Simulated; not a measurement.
# La2Sn2Se4O2, PBE with spin-orbit coupling: a self-consistent calculation at fixed positions

Program: an electronic-structure code (development build), plane waves with its own PAW datasets. The cell is a known structure type with other elements put in, at an estimated volume. It was generated, and needn't be a real material.

## Input

Lengths are in Å, energies in eV and positions fractional. Keys for the starting density, mixing and convergence are left out.

```yaml
crystal:
  lattice:
    - [4.184161, 0.0, 0.0]
    - [0.0, 4.168313, 0.0]
    - [0.0, 0.0, 13.002697]
  atoms:
    - { symbol: La, position: [0.25, 0.25, 0.09806] }
    - { symbol: La, position: [0.75, 0.75, 0.90194] }
    - { symbol: Sn, position: [0.25, 0.25, 0.60783] }
    - { symbol: Sn, position: [0.75, 0.75, 0.39217] }
    - { symbol: Se, position: [0.25, 0.25, 0.4116] }
    - { symbol: Se, position: [0.75, 0.75, 0.5884] }
    - { symbol: Se, position: [0.25, 0.25, 0.7909] }
    - { symbol: Se, position: [0.75, 0.75, 0.2091] }
    - { symbol: O, position: [0.75, 0.25, 0.0] }
    - { symbol: O, position: [0.25, 0.75, 0.0] }
kpoints:
  mp_grid: { grid: [4, 4, 2], shift: [0.0, 0.5, 0.0] }
magnetization:
  noncollinear: true
  spin_orbit: true
scf:
  occupations: { method: fermi_dirac }
hamiltonian:
  pseudopotentials: { kind: paw_fr }
  xc: pbe
basis:
  ecutwfc: 420
```

## Result

- Free energy: -47585.9929 eV per cell, -4758.5993 eV per atom (its zero depends on the PAW datasets)
- Energy extrapolated to zero smearing: -47585.9238 eV per cell
- Valence electrons: 126
- k-points at the start of the run: 12
- Spin: spinor wavefunctions, with every site's spin moment under 0.01 μB

Electrons near each atom are the smooth valence density's integral over a sphere (radii in Å: La 1.40, Sn 1.40, Se 1.40, O 0.95). The spheres may overlap, only waves up to 11 Å⁻¹ are summed, and the values aren't ionic charges.

| Atom | Electrons |
|---|---|
| La 1 | 8.17 |
| La 2 | 8.17 |
| Sn 3 | 12.30 |
| Sn 4 | 12.30 |
| Se 5 | 15.06 |
| Se 6 | 15.06 |
| Se 7 | 15.16 |
| Se 8 | 15.16 |
| O 9 | 5.65 |
| O 10 | 5.65 |

Long-wave Fourier components of the smooth valence density, as its integral over the cell times exp(-iG·r), in electrons:

| h k l | d, Å | Re | Im |
|---|---|---|---|
| 0 0 1 | 13.003 | -10.9 | 0.00 |
| 0 0 2 | 6.501 | 9.80 | 0.00 |
| 0 0 3 | 4.334 | 0.62 | 0.00 |
| 1 0 1 | 3.983 | 16.8 | 0.00 |
| 1 0 -1 | 3.983 | -16.8 | 0.00 |
| 0 1 1 | 3.969 | 16.8 | 0.00 |
| 0 1 -1 | 3.969 | -16.8 | 0.00 |
| 1 0 2 | 3.518 | 5.73 | 0.00 |
| 1 0 -2 | 3.518 | -5.73 | 0.00 |
| 0 1 2 | 3.509 | 5.76 | 0.00 |
| 0 1 -2 | 3.509 | -5.76 | 0.00 |
| 0 0 4 | 3.251 | -15.0 | 0.00 |
| 1 0 3 | 3.010 | -30.8 | 0.00 |
| 1 0 -3 | 3.010 | 30.8 | 0.00 |

This state isn't known to be the ground state.
